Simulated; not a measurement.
# Au3K2CsCdBr3, PBE: a self-consistent calculation at fixed positions

Program: an electronic-structure code (development build), plane waves with its own PAW datasets. The cell is a stack of two films. It was generated, and needn't be a real material.

## Input

Lengths are in Å, energies in eV and positions fractional. Keys for the starting density, mixing and convergence are left out.

```yaml
crystal:
  lattice:
    - [5.545294, 0.001723, -0.09868]
    - [0.001617, 5.10029, -0.128494]
    - [-0.199039, -0.276201, 10.781437]
  atoms:
    - { symbol: Au, position: [0.050538, 0.357828, 0.08827] }
    - { symbol: Au, position: [0.316815, 0.865295, 0.101644] }
    - { symbol: Au, position: [0.801061, 0.844512, 0.093182] }
    - { symbol: K, position: [0.054708, 0.863051, 0.366287] }
    - { symbol: K, position: [0.586585, 0.363373, 0.253714] }
    - { symbol: Cs, position: [0.439805, 0.059819, 0.864384] }
    - { symbol: Cd, position: [0.94892, 0.579901, 0.631911] }
    - { symbol: Br, position: [0.942022, 0.595467, 0.874899] }
    - { symbol: Br, position: [0.428523, 0.577578, 0.625355] }
    - { symbol: Br, position: [0.927748, 0.102149, 0.62467] }
kpoints:
  mp_grid: { grid: [3, 4, 2], shift: [0.0, 0.5, 0.0] }
magnetization:
  spin_polarized: false
scf:
  occupations: { method: fermi_dirac }
  lower_state_search: "off"
hamiltonian:
  pseudopotentials: { kind: paw }
  xc: pbe
basis:
  ecutwfc: 420
```

## Result

- Free energy: -64803.5590 eV per cell, -6480.3559 eV per atom (its zero depends on the PAW datasets)
- Energy extrapolated to zero smearing: -64803.5326 eV per cell
- Valence electrons: 125
- k-points at the start of the run: 12
- Spin: not polarised

Electrons near each atom are the smooth valence density's integral over a sphere (radii in Å: Au 1.40, K 1.40, Cs 1.40, Cd 1.40, Br 1.40). The spheres may overlap, only waves up to 11 Å⁻¹ are summed, and the values aren't ionic charges.

| Atom | Electrons |
|---|---|
| Au 1 | 17.79 |
| Au 2 | 17.84 |
| Au 3 | 17.85 |
| K 4 | 7.85 |
| K 5 | 7.86 |
| Cs 6 | 6.73 |
| Cd 7 | 18.84 |
| Br 8 | 6.18 |
| Br 9 | 6.10 |
| Br 10 | 6.21 |

Long-wave Fourier components of the smooth valence density, as its integral over the cell times exp(-iG·r), in electrons:

| h k l | d, Å | Re | Im |
|---|---|---|---|
| 0 0 1 | 10.766 | 27.4 | -11.1 |
| 1 0 0 | 5.543 | 30.4 | 1.90 |
| 0 0 2 | 5.383 | 7.79 | -54.5 |
| 0 1 0 | 5.095 | -4.65 | 21.0 |
| 1 0 -1 | 5.002 | 1.16 | -10.9 |
| 1 0 1 | 4.857 | -8.15 | -0.14 |
| 0 1 -1 | 4.699 | 14.6 | 16.8 |
| 0 1 1 | 4.518 | 15.2 | -12.5 |
| 1 0 -2 | 3.933 | 6.94 | 16.4 |
| 0 1 -2 | 3.798 | -6.68 | -3.62 |
| 1 0 2 | 3.793 | 12.6 | -23.2 |
| 1 -1 0 | 3.752 | -13.1 | -9.43 |
| 1 1 0 | 3.750 | -18.7 | -1.62 |
| 1 1 -1 | 3.611 | -13.0 | 3.45 |

This state isn't known to be the ground state.
